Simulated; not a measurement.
# Al2P2O8, PBE: a self-consistent calculation at fixed positions

Program: an electronic-structure code (development build), plane waves with its own PAW datasets. The cell matches entry 2012011 of the Crystallography Open Database, at 1.024 times its volume per atom.

## Input

Lengths are in Å, energies in eV and positions fractional. Keys for the starting density, mixing and convergence are left out.

```yaml
crystal:
  lattice:
    - [5.13791662, 0.0, 0.0]
    - [-2.56895831, 4.44956521, 0.0]
    - [0.0, 0.0, 8.410093]
  atoms:
    - { symbol: Al, position: [0.33333, 0.66667, 0.0625] }
    - { symbol: Al, position: [0.66666, 0.33333, 0.5625] }
    - { symbol: P, position: [0.33333, 0.66667, 0.4365] }
    - { symbol: P, position: [0.66666, 0.33333, 0.9365] }
    - { symbol: O, position: [0.33333, 0.66667, 0.2616] }
    - { symbol: O, position: [0.66666, 0.33333, 0.7616] }
    - { symbol: O, position: [0.5109, 0.4891, 0.9954] }
    - { symbol: O, position: [0.0218, 0.5109, 0.4954] }
    - { symbol: O, position: [0.5109, 0.0218, 0.9954] }
    - { symbol: O, position: [0.4891, 0.5109, 0.4954] }
    - { symbol: O, position: [0.9782, 0.4891, 0.9954] }
    - { symbol: O, position: [0.4891, 0.9782, 0.4954] }
kpoints:
  mp_grid: { grid: [4, 4, 2], shift: [0.0, 0.0, 0.5] }
magnetization:
  spin_polarized: false
scf:
  occupations: { method: gaussian, width: 0.032 }
hamiltonian:
  pseudopotentials: { kind: paw }
  xc: pbe
basis:
  ecutwfc: 420
```

## Result

- Free energy: -7136.1813 eV per cell, -594.6818 eV per atom (its zero depends on the PAW datasets)
- Energy extrapolated to zero smearing: -7136.1813 eV per cell
- Valence electrons: 64
- k-points at the start of the run: 4
- Spin: not polarised

Electrons near each atom are the smooth valence density's integral over a sphere (radii in Å: Al 1.40, P 1.39, O 0.95). The spheres may overlap, only waves up to 11 Å⁻¹ are summed, and the values aren't ionic charges.

| Atom | Electrons |
|---|---|
| Al 1 | 5.38 |
| Al 2 | 5.38 |
| P 3 | 11.22 |
| P 4 | 11.22 |
| O 5 | 6.10 |
| O 6 | 6.10 |
| O 7 | 6.10 |
| O 8 | 6.10 |
| O 9 | 6.10 |
| O 10 | 6.10 |
| O 11 | 6.10 |
| O 12 | 6.10 |

Long-wave Fourier components of the smooth valence density, as its integral over the cell times exp(-iG·r), in electrons:

| h k l | d, Å | Re | Im |
|---|---|---|---|
| 0 1 0 | 4.450 | -20.2 | 0.00 |
| 1 0 0 | 4.450 | -20.2 | 0.00 |
| 1 -1 0 | 4.450 | -20.2 | 0.00 |
| 0 0 2 | 4.205 | 26.4 | 5.55 |
| 0 1 1 | 3.933 | 11.2 | -5.75 |
| 0 1 -1 | 3.933 | -11.2 | -5.75 |
| 1 0 1 | 3.933 | -11.2 | 5.75 |
| 1 0 -1 | 3.933 | 11.2 | 5.75 |
| 1 -1 1 | 3.933 | 11.2 | -5.75 |
| 1 -1 -1 | 3.933 | -11.2 | -5.75 |
| 0 1 2 | 3.056 | -6.06 | -1.97 |
| 0 1 -2 | 3.056 | -6.06 | 1.97 |
| 1 0 2 | 3.056 | -6.06 | -1.97 |
| 1 0 -2 | 3.056 | -6.06 | 1.97 |

This state isn't known to be the ground state.
